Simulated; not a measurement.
# Bi2Cu2F6, PBE with on-site exact exchange: a self-consistent calculation at fixed positions

Program: an electronic-structure code (development build), plane waves with its own PAW datasets. The cell is a known structure type with other elements put in, at an estimated volume. It was generated, and needn't be a real material.

## Input

Lengths are in Å, energies in eV and positions fractional. Keys for the starting density, mixing and convergence are left out.

```yaml
crystal:
  lattice:
    - [5.89317264, 0.0, 0.0]
    - [-2.94658582, 5.10364651, 0.0]
    - [-2.94658582, 1.70121584, 4.88863533]
  atoms:
    - { symbol: Bi, position: [0.0, 0.0, 0.0], spin: 0.0 }
    - { symbol: Bi, position: [0.5, 0.5, 0.5], spin: 0.0 }
    - { symbol: Cu, position: [0.22288, 0.77712, 0.66864], spin: 1.0 }
    - { symbol: Cu, position: [0.72288, 0.27712, 0.16864], spin: 1.0 }
    - { symbol: F, position: [0.40564, 0.06156, 0.86632], spin: 0.0 }
    - { symbol: F, position: [0.93844, 0.47776, 0.86632], spin: 0.0 }
    - { symbol: F, position: [0.52224, 0.59436, 0.86632], spin: 0.0 }
    - { symbol: F, position: [0.43844, 0.09436, 0.36632], spin: 0.0 }
    - { symbol: F, position: [0.02224, 0.56156, 0.36632], spin: 0.0 }
    - { symbol: F, position: [0.90564, 0.97776, 0.36632], spin: 0.0 }
kpoints:
  mp_grid: { grid: [4, 4, 4], shift: [0.0, 0.0, 0.0] }
magnetization:
  spin_polarized: true
scf:
  occupations: { method: methfessel_paxton, width: 0.0161 }
hamiltonian:
  pseudopotentials: { kind: paw }
  xc: pbe
  hubbard:
    projectors: all-electron-ortho-atomic
    sites: [{ species: Cu, l: d, exx: { coeff: 0.22 } }]
basis:
  ecutwfc: 420
```

## Result

- Free energy: -42868.5552 eV per cell, -4286.8555 eV per atom (its zero depends on the PAW datasets)
- Energy extrapolated to zero smearing: -42868.5552 eV per cell
- Valence electrons: 110
- k-points at the start of the run: 13
- Spin: collinear, with every site's spin moment under 0.01 μB

Electrons near each atom are the smooth valence density's integral over a sphere (radii in Å: Bi 1.40, Cu 1.40, F 0.96). The spheres may overlap, only waves up to 11 Å⁻¹ are summed, and the values aren't ionic charges.

| Atom | Electrons |
|---|---|
| Bi 1 | 12.48 |
| Bi 2 | 12.48 |
| Cu 3 | 18.58 |
| Cu 4 | 18.58 |
| F 5 | 6.67 |
| F 6 | 6.67 |
| F 7 | 6.67 |
| F 8 | 6.67 |
| F 9 | 6.67 |
| F 10 | 6.67 |

Long-wave Fourier components of the smooth valence density, as its integral over the cell times exp(-iG·r), in electrons:

| h k l | d, Å | Re | Im |
|---|---|---|---|
| 0 1 1 | 4.189 | -18.2 | -18.8 |
| 1 0 -1 | 4.189 | -18.2 | 18.8 |
| 1 -1 0 | 4.189 | -18.2 | -18.8 |
| 1 0 1 | 2.978 | 32.0 | 10.9 |
| 0 1 -1 | 2.978 | 32.0 | -10.9 |
| 1 -1 -2 | 2.978 | 32.0 | -10.9 |
| 1 1 0 | 2.947 | 32.4 | 0.00 |
| 2 -1 -1 | 2.947 | 32.4 | 0.00 |
| 1 -2 -1 | 2.947 | 32.4 | 0.00 |
| 2 -1 0 | 2.524 | -10.1 | 8.99 |
| 1 1 1 | 2.524 | 10.1 | -8.99 |
| 1 -2 -2 | 2.524 | -10.1 | -8.99 |
| 2 -1 -2 | 2.524 | 10.1 | 8.99 |
| 1 1 -1 | 2.524 | -10.1 | -8.99 |

This state isn't known to be the ground state.
